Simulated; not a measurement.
# Ti2Fe4O10, r2SCAN +U: a self-consistent calculation at fixed positions

Program: an electronic-structure code (development build), plane waves with its own PAW datasets. The cell matches entry 1011342 of the Crystallography Open Database, at 1.019 times its volume per atom.

## Input

Lengths are in Å, energies in eV and positions fractional. Keys for the starting density, mixing and convergence are left out.

```yaml
crystal:
  lattice:
    - [1.87415953, 4.92564343, 0.0]
    - [1.87415953, -4.92564343, 0.0]
    - [0.0, 0.0, -9.99216327]
  atoms:
    - { symbol: Ti, position: [0.19, 0.81, 0.75] }
    - { symbol: Ti, position: [0.81, 0.19, 0.25] }
    - { symbol: Fe, position: [0.135, 0.865, 0.44] }
    - { symbol: Fe, position: [0.865, 0.135, 0.94] }
    - { symbol: Fe, position: [0.865, 0.135, 0.56] }
    - { symbol: Fe, position: [0.135, 0.865, 0.06] }
    - { symbol: O, position: [0.73, 0.27, 0.75] }
    - { symbol: O, position: [0.27, 0.73, 0.25] }
    - { symbol: O, position: [0.045, 0.955, 0.89] }
    - { symbol: O, position: [0.955, 0.045, 0.39] }
    - { symbol: O, position: [0.955, 0.045, 0.11] }
    - { symbol: O, position: [0.045, 0.955, 0.61] }
    - { symbol: O, position: [0.31, 0.69, 0.905] }
    - { symbol: O, position: [0.69, 0.31, 0.405] }
    - { symbol: O, position: [0.69, 0.31, 0.095] }
    - { symbol: O, position: [0.31, 0.69, 0.595] }
kpoints:
  mp_grid: { grid: [5, 5, 2], shift: [0.5, 0.5, 0.0] }
magnetization:
  spin_polarized: false
scf:
  occupations: { method: fermi_dirac }
  lower_state_search: "off"
hamiltonian:
  pseudopotentials: { kind: paw }
  xc: r2scan
  hubbard:
    projectors: all-electron-ortho-atomic
    sites: [{ species: Ti, l: d, u: 7.76, j: 0.9 }]
basis:
  ecutwfc: 500
```

## Result

- Free energy: -28628.7746 eV per cell, -1789.2984 eV per atom (its zero depends on the PAW datasets)
- Energy extrapolated to zero smearing: -28628.5678 eV per cell
- Valence electrons: 148
- k-points at the start of the run: 18
- Spin: not polarised

Electrons near each atom are the smooth valence density's integral over a sphere (radii in Å: Ti 1.40, Fe 1.40, O 0.95). The spheres may overlap, only waves up to 11 Å⁻¹ are summed, and the values aren't ionic charges.

| Atom | Electrons |
|---|---|
| Ti 1 | 11.78 |
| Ti 2 | 11.78 |
| Fe 3 | 16.15 |
| Fe 4 | 16.15 |
| Fe 5 | 16.15 |
| Fe 6 | 16.15 |
| O 7 | 5.80 |
| O 8 | 5.80 |
| O 9 | 5.74 |
| O 10 | 5.74 |
| O 11 | 5.74 |
| O 12 | 5.74 |
| O 13 | 5.73 |
| O 14 | 5.73 |
| O 15 | 5.73 |
| O 16 | 5.73 |

Eigenvalues of the Hubbard occupation matrices (for one spin):

- Ti 1 3d: 0.12 0.12 0.14 0.28 0.29
- Ti 2 3d: 0.12 0.12 0.14 0.28 0.29

Long-wave Fourier components of the smooth valence density, as its integral over the cell times exp(-iG·r), in electrons:

| h k l | d, Å | Re | Im |
|---|---|---|---|
| 0 0 2 | 4.996 | 22.5 | 0.00 |
| 1 -1 0 | 4.926 | -28.4 | 0.00 |
| 1 -1 1 | 4.418 | -5.50 | 0.00 |
| 1 -1 -1 | 4.418 | 5.50 | 0.00 |
| 1 -1 2 | 3.508 | 14.3 | 0.00 |
| 1 -1 -2 | 3.508 | 14.3 | 0.00 |
| 0 1 0 | 3.503 | 48.2 | 0.00 |
| 1 0 0 | 3.503 | 48.2 | 0.00 |
| 0 1 1 | 3.306 | -4.68 | 0.00 |
| 0 1 -1 | 3.306 | 4.68 | 0.00 |
| 1 0 1 | 3.306 | 4.68 | 0.00 |
| 1 0 -1 | 3.306 | -4.68 | 0.00 |
| 0 1 2 | 2.868 | 18.2 | 0.00 |
| 0 1 -2 | 2.868 | 18.2 | 0.00 |

This state isn't known to be the ground state.
